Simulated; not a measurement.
# OsCl6, r2SCAN: a self-consistent calculation at fixed positions

Program: an electronic-structure code (development build), plane waves with its own PAW datasets. The system is an isolated atom, molecule or cluster in a periodic box.

## Input

Lengths are in Å, energies in eV and positions fractional. Keys for the starting density, mixing and convergence are left out.

```yaml
crystal:
  lattice:
    - [13.719457, 0.0, 0.0]
    - [0.0, 12.692454, 0.0]
    - [0.0, 0.0, 13.326471]
  atoms:
    - { symbol: Os, position: [0.49457893, 0.492604374, 0.489146761] }
    - { symbol: Cl, position: [0.355185549, 0.61562183, 0.491500872] }
    - { symbol: Cl, position: [0.563231914, 0.616074796, 0.634340317] }
    - { symbol: Cl, position: [0.644814451, 0.388434459, 0.51339358] }
    - { symbol: Cl, position: [0.429375407, 0.387202851, 0.367907532] }
    - { symbol: Cl, position: [0.593633566, 0.608871553, 0.365659683] }
    - { symbol: Cl, position: [0.4073052, 0.383925204, 0.63061949] }
kpoints:
  mp_grid: { grid: [1, 1, 1], shift: [0.0, 0.0, 0.0] }
magnetization:
  spin_polarized: false
scf:
  occupations: { method: fermi_dirac }
  lower_state_search: "off"
hamiltonian:
  pseudopotentials: { kind: paw }
  xc: r2scan
basis:
  ecutwfc: 500
```

## Result

- Free energy: -17898.9065 eV per cell, -2556.9866 eV per atom (its zero depends on the PAW datasets)
- Energy extrapolated to zero smearing: -17898.6884 eV per cell
- Valence electrons: 58
- k-points at the start of the run: 1
- Spin: not polarised

Electrons near each atom are the smooth valence density's integral over a sphere (radii in Å: Os 1.40, Cl 1.28). The spheres may overlap, only waves up to 11 Å⁻¹ are summed, and the values aren't ionic charges.

| Atom | Electrons |
|---|---|
| Os 1 | 14.20 |
| Cl 2 | 6.05 |
| Cl 3 | 6.01 |
| Cl 4 | 6.05 |
| Cl 5 | 6.13 |
| Cl 6 | 6.02 |
| Cl 7 | 6.01 |

Long-wave Fourier components of the smooth valence density, as its integral over the cell times exp(-iG·r), in electrons:

| h k l | d, Å | Re | Im |
|---|---|---|---|
| 1 0 0 | 13.720 | -47.4 | -0.72 |
| 0 0 1 | 13.326 | -46.9 | -0.76 |
| 0 1 0 | 12.693 | -45.8 | -0.62 |
| 1 0 1 | 9.559 | 38.8 | 1.45 |
| 1 0 -1 | 9.559 | 37.4 | 0.03 |
| 1 1 0 | 9.317 | 36.5 | 1.05 |
| 1 -1 0 | 9.317 | 39.4 | -0.07 |
| 0 1 1 | 9.191 | 38.1 | 1.71 |
| 0 1 -1 | 9.191 | 37.2 | -0.30 |
| 1 1 1 | 7.636 | -32.5 | -2.02 |
| 1 1 -1 | 7.636 | -31.9 | -0.36 |
| 1 -1 1 | 7.636 | -30.8 | -0.91 |
| 1 -1 -1 | 7.636 | -29.3 | 1.16 |
| 2 0 0 | 6.860 | 23.8 | 1.22 |

This state isn't known to be the ground state.
